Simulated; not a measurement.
# Lu2BrClO2, PBE: a self-consistent calculation at fixed positions

Program: an electronic-structure code (development build), plane waves with its own PAW datasets. The cell is a crystal's, with a point defect. It was generated, and needn't be a real material.

## Input

Lengths are in Å, energies in eV and positions fractional. Keys for the starting density, mixing and convergence are left out.

```yaml
crystal:
  lattice:
    - [3.807193, -0.018428, 0.006729]
    - [-0.018428, 3.754732, -0.013834]
    - [0.014932, -0.030699, 8.200002]
  atoms:
    - { symbol: Lu, position: [0.721523, 0.721713, 0.34759] }
    - { symbol: Lu, position: [0.26507, 0.259706, 0.639279] }
    - { symbol: Br, position: [0.212562, 0.235213, 0.155976] }
    - { symbol: Cl, position: [0.745561, 0.746305, 0.861228] }
    - { symbol: O, position: [0.809044, 0.229756, 0.494435] }
    - { symbol: O, position: [0.207081, 0.7907, 0.509027] }
kpoints:
  mp_grid: { grid: [5, 5, 3], shift: [0.5, 0.0, 0.0] }
magnetization:
  spin_polarized: false
scf:
  occupations: { method: fermi_dirac }
  lower_state_search: "off"
hamiltonian:
  pseudopotentials: { kind: paw }
  xc: pbe
basis:
  ecutwfc: 420
```

## Result

- Free energy: -34473.4446 eV per cell, -5745.5741 eV per atom (its zero depends on the PAW datasets)
- Energy extrapolated to zero smearing: -34473.4446 eV per cell
- Valence electrons: 76
- k-points at the start of the run: 38
- Spin: not polarised

Electrons near each atom are the smooth valence density's integral over a sphere (radii in Å: Lu 1.40, Br 1.40, Cl 1.28, O 0.95). The spheres may overlap, only waves up to 11 Å⁻¹ are summed, and the values aren't ionic charges.

| Atom | Electrons |
|---|---|
| Lu 1 | 22.86 |
| Lu 2 | 23.03 |
| Br 3 | 6.11 |
| Cl 4 | 6.17 |
| O 5 | 5.75 |
| O 6 | 5.75 |

Long-wave Fourier components of the smooth valence density, as its integral over the cell times exp(-iG·r), in electrons:

| h k l | d, Å | Re | Im |
|---|---|---|---|
| 0 0 1 | 8.200 | -32.5 | -1.28 |
| 0 0 2 | 4.100 | -2.12 | -0.26 |
| 1 0 0 | 3.807 | -1.22 | 0.28 |
| 0 1 0 | 3.755 | -2.38 | 0.20 |
| 1 0 1 | 3.458 | 23.5 | 2.79 |
| 1 0 -1 | 3.448 | -22.9 | 1.71 |
| 0 1 -1 | 3.423 | -21.3 | 0.71 |
| 0 1 1 | 3.404 | 23.0 | 3.67 |
| 1 0 2 | 2.795 | -33.8 | -4.16 |
| 1 0 -2 | 2.785 | 41.2 | -0.44 |
| 0 1 -2 | 2.779 | 38.7 | -0.16 |
| 0 1 2 | 2.759 | -33.0 | -4.36 |
| 0 0 3 | 2.733 | 16.5 | 5.14 |
| 1 -1 0 | 2.686 | 29.9 | -0.29 |

This state isn't known to be the ground state.
